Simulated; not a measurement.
# Ge4Fe6Li, PBE: a self-consistent calculation at fixed positions

Program: an electronic-structure code (development build), plane waves with its own PAW datasets. The cell matches entry 7221261 of the Crystallography Open Database, at 0.984 times its volume per atom.

## Input

Lengths are in Å, energies in eV and positions fractional. Keys for the starting density, mixing and convergence are left out.

```yaml
crystal:
  lattice:
    - [0.0, 5.017445, 0.0]
    - [4.345634, -2.508722, 0.0]
    - [2.893549, 0.0, -6.517377]
  atoms:
    - { symbol: Ge, position: [0.333, 0.666, 0.5] }
    - { symbol: Ge, position: [0.667, 0.334, 0.5] }
    - { symbol: Ge, position: [0.126, 0.252, 0.878] }
    - { symbol: Ge, position: [0.874, 0.748, 0.122] }
    - { symbol: Fe, position: [0.401, 0.802, 0.191] }
    - { symbol: Fe, position: [0.599, 0.198, 0.809] }
    - { symbol: Li, position: [0.0, 0.0, 0.5] }
    - { symbol: Fe, position: [0.605, 0.71, 0.81] }
    - { symbol: Fe, position: [0.895, 0.29, 0.19] }
    - { symbol: Fe, position: [0.395, 0.29, 0.19] }
    - { symbol: Fe, position: [0.105, 0.71, 0.81] }
kpoints:
  mp_grid: { grid: [4, 5, 3], shift: [0.5, 0.0, 0.0] }
magnetization:
  spin_polarized: false
scf:
  occupations: { method: fermi_dirac }
  lower_state_search: "off"
hamiltonian:
  pseudopotentials: { kind: paw }
  xc: pbe
basis:
  ecutwfc: 420
```

## Result

- Free energy: -44260.4624 eV per cell, -4023.6784 eV per atom (its zero depends on the PAW datasets)
- Energy extrapolated to zero smearing: -44260.0746 eV per cell
- Valence electrons: 155
- k-points at the start of the run: 30
- Spin: not polarised

Electrons near each atom are the smooth valence density's integral over a sphere (radii in Å: Ge 1.40, Fe 1.40, Li 1.40). The spheres may overlap, only waves up to 11 Å⁻¹ are summed, and the values aren't ionic charges.

| Atom | Electrons |
|---|---|
| Ge 1 | 13.36 |
| Ge 2 | 13.36 |
| Ge 3 | 13.73 |
| Ge 4 | 13.73 |
| Fe 5 | 16.20 |
| Fe 6 | 16.20 |
| Li 7 | 3.20 |
| Fe 8 | 16.00 |
| Fe 9 | 16.00 |
| Fe 10 | 16.00 |
| Fe 11 | 16.00 |

Long-wave Fourier components of the smooth valence density, as the integral over the cell of the density times exp(-iG·r), in electrons:

| h k l | d, Å | Re | Im |
|---|---|---|---|
| 0 0 1 | 6.517 | 22.8 | 0.00 |
| 1 0 0 | 4.242 | -14.9 | 0.00 |
| 1 -1 0 | 4.242 | -14.9 | 0.00 |
| 0 1 1 | 4.242 | -1.74 | 0.00 |
| 0 1 0 | 3.972 | -13.9 | 0.00 |
| 1 0 1 | 3.970 | 8.98 | 0.00 |
| 1 -1 -1 | 3.970 | 8.98 | 0.00 |
| 0 0 2 | 3.259 | -29.9 | 0.00 |
| 1 0 -1 | 3.248 | 14.4 | 0.00 |
| 1 -1 1 | 3.248 | 14.4 | 0.00 |
| 0 1 2 | 3.247 | -1.44 | 0.00 |
| 0 1 -1 | 2.908 | 13.4 | 0.00 |
| 1 0 2 | 2.906 | 11.3 | 0.00 |
| 1 -1 -2 | 2.906 | 11.3 | 0.00 |

This state isn't known to be the ground state. Spin polarisation was switched off, and a magnetic state may lie much lower.
